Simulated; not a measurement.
# Ru4Si2O8, PBE: a self-consistent calculation at fixed positions

Program: an electronic-structure code (development build), plane waves with its own PAW datasets. The cell is a known structure type with other elements put in, then strained and with its atoms displaced. It was generated, and needn't be a real material.

## Input

Lengths are in Å, energies in eV and positions fractional. Keys for the starting density, mixing and convergence are left out.

```yaml
crystal:
  lattice:
    - [-0.039688, 4.127657, 4.332936]
    - [4.010055, 0.036491, 4.256757]
    - [4.051758, 4.093181, -0.005212]
  atoms:
    - { symbol: Ru, position: [0.657182, 0.62039, 0.616047] }
    - { symbol: Ru, position: [0.13422, 0.636161, 0.633041] }
    - { symbol: Ru, position: [0.608243, 0.633201, 0.128686] }
    - { symbol: Ru, position: [0.650478, 0.118326, 0.614365] }
    - { symbol: Si, position: [0.991972, 0.005652, 0.003662] }
    - { symbol: Si, position: [0.222002, 0.232818, 0.277753] }
    - { symbol: O, position: [0.38933, 0.368026, 0.351644] }
    - { symbol: O, position: [0.370614, 0.871086, 0.876946] }
    - { symbol: O, position: [0.390269, 0.358818, 0.88766] }
    - { symbol: O, position: [0.861905, 0.362728, 0.879752] }
    - { symbol: O, position: [0.893274, 0.352023, 0.378279] }
    - { symbol: O, position: [0.873802, 0.888897, 0.886344] }
    - { symbol: O, position: [0.381289, 0.914995, 0.34084] }
    - { symbol: O, position: [0.883594, 0.891908, 0.361642] }
kpoints:
  mp_grid: { grid: [4, 4, 4], shift: [0.0, 0.0, 0.5] }
magnetization:
  spin_polarized: false
scf:
  occupations: { method: gaussian, width: 0.0307 }
  lower_state_search: "off"
hamiltonian:
  pseudopotentials: { kind: paw }
  xc: pbe
basis:
  ecutwfc: 420
```

## Result

- Free energy: -29316.5769 eV per cell, -2094.0412 eV per atom (its zero depends on the PAW datasets)
- Energy extrapolated to zero smearing: -29316.5722 eV per cell
- Valence electrons: 120
- k-points at the start of the run: 32
- Spin: not polarised

Electrons near each atom are the smooth valence density's integral over a sphere (radii in Å: Ru 1.40, Si 1.40, O 0.95). The spheres may overlap, only waves up to 11 Å⁻¹ are summed, and the values aren't ionic charges.

| Atom | Electrons |
|---|---|
| Ru 1 | 15.51 |
| Ru 2 | 15.25 |
| Ru 3 | 15.50 |
| Ru 4 | 15.62 |
| Si 5 | 5.72 |
| Si 6 | 6.46 |
| O 7 | 5.72 |
| O 8 | 5.75 |
| O 9 | 5.70 |
| O 10 | 5.86 |
| O 11 | 5.91 |
| O 12 | 5.84 |
| O 13 | 5.95 |
| O 14 | 5.86 |

Long-wave Fourier components of the smooth valence density, as its integral over the cell times exp(-iG·r), in electrons:

| h k l | d, Å | Re | Im |
|---|---|---|---|
| 1 0 0 | 4.840 | -14.0 | 18.0 |
| 0 0 1 | 4.788 | -14.8 | 12.9 |
| 1 1 1 | 4.780 | -15.1 | -13.3 |
| 0 1 0 | 4.726 | -11.6 | 14.0 |
| 1 1 0 | 4.296 | 2.81 | -0.27 |
| 1 0 1 | 4.092 | -5.03 | 0.23 |
| 0 1 1 | 4.050 | -1.65 | -0.26 |
| 2 1 1 | 2.988 | 2.13 | 4.70 |
| 1 0 -1 | 2.976 | 1.05 | -5.81 |
| 0 1 -1 | 2.938 | 2.30 | 2.20 |
| 1 2 1 | 2.919 | 1.80 | -0.23 |
| 1 1 2 | 2.880 | 1.77 | 0.07 |
| 1 -1 0 | 2.877 | 1.55 | 0.52 |
| 2 1 0 | 2.591 | 13.8 | 12.4 |

This state isn't known to be the ground state.
